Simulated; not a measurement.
# CoPt2CrReO3, PBE +U: a self-consistent calculation at fixed positions

Program: an electronic-structure code (development build), plane waves with its own PAW datasets. The cell is a stack of two films. It was generated, and needn't be a real material.

## Input

Lengths are in Å, energies in eV and positions fractional. Keys for the starting density, mixing and convergence are left out.

```yaml
crystal:
  lattice:
    - [3.691117, -0.011989, -0.00584]
    - [-0.012106, 3.752157, 0.001608]
    - [-0.013427, 0.003661, 8.721204]
  symmetry: { detect: false, time_reversal: true }
  atoms:
    - { symbol: Co, position: [0.319598, 0.43109, 0.341338], spin: 3.0 }
    - { symbol: Pt, position: [0.76996, 0.074257, 0.363373] }
    - { symbol: Pt, position: [0.781219, 0.443604, 0.110262] }
    - { symbol: Cr, position: [0.287, 0.951231, 0.100819], spin: 3.0 }
    - { symbol: Re, position: [0.222327, 0.004876, 0.612652], spin: 2.0 }
    - { symbol: O, position: [0.239647, 0.516475, 0.608451] }
    - { symbol: O, position: [0.196975, 0.08398, 0.846461] }
    - { symbol: O, position: [0.733583, 0.0854, 0.649455] }
kpoints:
  mp_grid: { grid: [5, 5, 2], shift: [0.0, 0.0, 0.5] }
magnetization:
  spin_polarized: true
  magnetic_field: 4.22
scf:
  occupations: { method: fermi_dirac }
  lower_state_search: standard
hamiltonian:
  pseudopotentials: { kind: paw }
  xc: pbe
  hubbard:
    projectors: all-electron-ortho-atomic
    sites:
      - { species: Co, l: d, u_eff: 4.29 }
      - { species: Cr, l: d, u_eff: 2.52 }
      - { species: Re, l: d, u_eff: 2.19 }
basis:
  ecutwfc: 420
```

## Result

- Free energy: -46107.8158 eV per cell, -5763.4770 eV per atom (its zero depends on the PAW datasets)
- Energy extrapolated to zero smearing: -46107.7301 eV per cell
- Valence electrons: 100
- k-points at the start of the run: 25
- Spin: collinear
- Total spin moment of the cell: about 1.0 μB

Electrons near each atom are the smooth valence density's integral over a sphere (radii in Å: Co 1.39, Pt 1.40, Cr 1.40, Re 1.40, O 0.95). The spheres may overlap, only waves up to 11 Å⁻¹ are summed, and the values aren't ionic charges. The spin moments are the program's own, from other spheres that don't overlap.

| Atom | Electrons | Spin moment, μB |
|---|---|---|
| Co 1 | 16.90 | -2.05 |
| Pt 2 | 17.23 | -0.22 |
| Pt 3 | 16.98 | -0.09 |
| Cr 4 | 13.11 | 3.32 |
| Re 5 | 14.47 | -0.15 |
| O 6 | 5.81 | 0.01 |
| O 7 | 5.45 | -0.20 |
| O 8 | 5.77 | -0.04 |

Long-wave Fourier components of the smooth valence density, as its integral over the cell times exp(-iG·r), in electrons:

| h k l | d, Å | Re | Im |
|---|---|---|---|
| 0 0 1 | 8.721 | -11.2 | -22.9 |
| 0 0 2 | 4.361 | -2.88 | -13.1 |
| 0 1 0 | 3.752 | 10.3 | -17.7 |
| 1 0 0 | 3.691 | -1.06 | -11.6 |
| 0 1 1 | 3.448 | -10.8 | 18.9 |
| 0 1 -1 | 3.446 | 1.17 | -7.41 |
| 1 0 -1 | 3.403 | -7.61 | -0.56 |
| 1 0 1 | 3.395 | 11.0 | 10.5 |
| 0 0 3 | 2.907 | 18.5 | -12.5 |
| 0 1 2 | 2.845 | 10.6 | 1.34 |
| 0 1 -2 | 2.843 | -6.55 | 7.36 |
| 1 0 -2 | 2.822 | 3.74 | 3.55 |
| 1 0 2 | 2.813 | -0.51 | -2.94 |
| 1 -1 0 | 2.640 | -2.20 | -1.24 |

This state isn't known to be the ground state.
